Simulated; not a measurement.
# Cl8Ag2Au2, a composed functional: a self-consistent calculation at fixed positions

Program: an electronic-structure code (development build), plane waves with its own PAW datasets. The cell is a slab in vacuum. It was generated, and needn't be a real material.

## Input

Lengths are in Å, energies in eV and positions fractional. Keys for the starting density, mixing and convergence are left out.

```yaml
crystal:
  lattice:
    - [4.15457, 0.0, 0.0]
    - [-2.060573, 6.505867, 0.0]
    - [0.0, 0.0, 23.304277]
  atoms:
    - { symbol: Cl, position: [0.202456, 0.13197, 0.230689] }
    - { symbol: Cl, position: [0.849172, 0.394115, 0.330964] }
    - { symbol: Cl, position: [0.490769, 0.881901, 0.080877] }
    - { symbol: Cl, position: [0.371716, 0.639393, 0.482181] }
    - { symbol: Cl, position: [0.035372, 0.332345, 0.108359] }
    - { symbol: Cl, position: [0.462167, 0.207139, 0.453724] }
    - { symbol: Cl, position: [0.660241, 0.670924, 0.199369] }
    - { symbol: Cl, position: [0.738136, 0.832982, 0.362189] }
    - { symbol: Ag, position: [0.46752, 0.245218, 0.026584] }
    - { symbol: Ag, position: [0.244038, 0.760415, 0.280323] }
    - { symbol: Au, position: [0.84386, 0.004761, 0.153978] }
    - { symbol: Au, position: [0.599981, 0.511619, 0.408075] }
kpoints:
  mp_grid: { grid: [5, 3, 1], shift: [0.0, 0.5, 0.0] }
magnetization:
  spin_polarized: false
scf:
  occupations: { method: fermi_dirac, width: 0.0263 }
  lower_state_search: "off"
hamiltonian:
  pseudopotentials: { kind: paw }
  xc: { exchange: pbe, correlation: pbe }
basis:
  ecutwfc: 420
```

## Result

- Free energy: -50118.3219 eV per cell, -4176.5268 eV per atom (its zero depends on the PAW datasets)
- Energy extrapolated to zero smearing: -50118.3095 eV per cell
- Valence electrons: 132
- k-points at the start of the run: 8
- Spin: not polarised

Electrons near each atom are the smooth valence density's integral over a sphere (radii in Å: Cl 1.28, Ag 1.40, Au 1.40). The spheres may overlap, only waves up to 11 Å⁻¹ are summed, and the values aren't ionic charges.

| Atom | Electrons |
|---|---|
| Cl 1 | 6.18 |
| Cl 2 | 6.19 |
| Cl 3 | 6.26 |
| Cl 4 | 6.19 |
| Cl 5 | 6.14 |
| Cl 6 | 6.17 |
| Cl 7 | 6.13 |
| Cl 8 | 6.17 |
| Ag 9 | 17.73 |
| Ag 10 | 17.78 |
| Au 11 | 17.93 |
| Au 12 | 17.99 |

Long-wave Fourier components of the smooth valence density, as its integral over the cell times exp(-iG·r), in electrons:

| h k l | d, Å | Re | Im |
|---|---|---|---|
| 0 0 1 | 23.304 | 2.79 | -82.7 |
| 0 0 2 | 11.652 | 1.71 | -0.02 |
| 0 0 3 | 7.768 | 2.50 | -27.3 |
| 0 1 0 | 6.506 | 0.38 | 0.77 |
| 0 1 1 | 6.266 | 40.5 | -26.8 |
| 0 1 -1 | 6.266 | 14.5 | -15.5 |
| 0 0 4 | 5.826 | 0.38 | 2.37 |
| 0 1 2 | 5.680 | -25.7 | -59.5 |
| 0 1 -2 | 5.680 | -0.49 | 2.14 |
| 0 1 3 | 4.988 | -33.8 | 6.20 |
| 0 1 -3 | 4.988 | 5.93 | -15.7 |
| 0 0 5 | 4.661 | 6.99 | -14.3 |
| 0 1 4 | 4.340 | 0.61 | -4.42 |
| 0 1 -4 | 4.340 | -0.73 | 0.40 |

This state isn't known to be the ground state.
